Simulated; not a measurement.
# GeBr4O4Hf2, PBE: a self-consistent calculation at fixed positions

Program: an electronic-structure code (development build), plane waves with its own PAW datasets. The cell is a known structure type with other elements put in, then strained and with its atoms displaced. It was generated, and needn't be a real material.

## Input

Lengths are in Å, energies in eV and positions fractional. Keys for the starting density, mixing and convergence are left out.

```yaml
crystal:
  lattice:
    - [6.504498, 0.008147, 0.119093]
    - [-3.026522, 5.797558, -0.139152]
    - [-1.074966, -1.29304, 6.797044]
  atoms:
    - { symbol: Ge, position: [0.964024, 0.966701, 0.01791] }
    - { symbol: Br, position: [0.176677, 0.393696, 0.861808] }
    - { symbol: Br, position: [0.833467, 0.63855, 0.173247] }
    - { symbol: Br, position: [0.226615, 0.227797, 0.355659] }
    - { symbol: Br, position: [0.786278, 0.756282, 0.634289] }
    - { symbol: O, position: [0.213641, 0.947973, 0.989303] }
    - { symbol: O, position: [0.748127, 0.037003, 0.014059] }
    - { symbol: O, position: [0.722893, 0.181971, 0.41933] }
    - { symbol: O, position: [0.266827, 0.77575, 0.607147] }
    - { symbol: Hf, position: [0.445334, 0.778518, 0.240485] }
    - { symbol: Hf, position: [0.530487, 0.217962, 0.756682] }
kpoints:
  mp_grid: { grid: [3, 3, 3], shift: [0.0, 0.5, 0.5] }
magnetization:
  spin_polarized: false
scf:
  occupations: { method: fermi_dirac }
  lower_state_search: "off"
hamiltonian:
  pseudopotentials: { kind: paw }
  xc: pbe
basis:
  ecutwfc: 420
```

## Result

- Free energy: -49135.3515 eV per cell, -4466.8501 eV per atom (its zero depends on the PAW datasets)
- Energy extrapolated to zero smearing: -49135.3307 eV per cell
- Valence electrons: 118
- k-points at the start of the run: 14
- Spin: not polarised

Electrons near each atom are the smooth valence density's integral over a sphere (radii in Å: Ge 1.40, Br 1.40, O 0.95, Hf 1.40). The spheres may overlap, only waves up to 11 Å⁻¹ are summed, and the values aren't ionic charges.

| Atom | Electrons |
|---|---|
| Ge 1 | 14.30 |
| Br 2 | 5.97 |
| Br 3 | 6.06 |
| Br 4 | 6.04 |
| Br 5 | 5.99 |
| O 6 | 5.63 |
| O 7 | 5.69 |
| O 8 | 5.33 |
| O 9 | 5.28 |
| Hf 10 | 23.24 |
| Hf 11 | 23.22 |

Long-wave Fourier components of the smooth valence density, as its integral over the cell times exp(-iG·r), in electrons:

| h k l | d, Å | Re | Im |
|---|---|---|---|
| 0 0 1 | 6.796 | 15.5 | -1.61 |
| 0 1 0 | 5.684 | 27.7 | 4.40 |
| 1 0 0 | 5.637 | -24.4 | -0.80 |
| 1 -1 0 | 5.577 | -6.92 | -0.77 |
| 1 0 -1 | 4.881 | 17.3 | 3.03 |
| 0 1 -1 | 4.867 | -19.1 | 5.01 |
| 1 -1 -1 | 4.343 | -19.2 | 1.31 |
| 1 -1 1 | 4.280 | 44.5 | 0.33 |
| 0 1 1 | 3.985 | 45.9 | 0.89 |
| 1 0 1 | 3.944 | 8.06 | -1.13 |
| 0 0 2 | 3.398 | -17.4 | -3.26 |
| 1 1 0 | 3.285 | 11.0 | 7.20 |
| 1 1 -1 | 3.283 | 41.9 | 6.22 |
| 1 -2 0 | 3.249 | 24.5 | -0.49 |

This state isn't known to be the ground state.
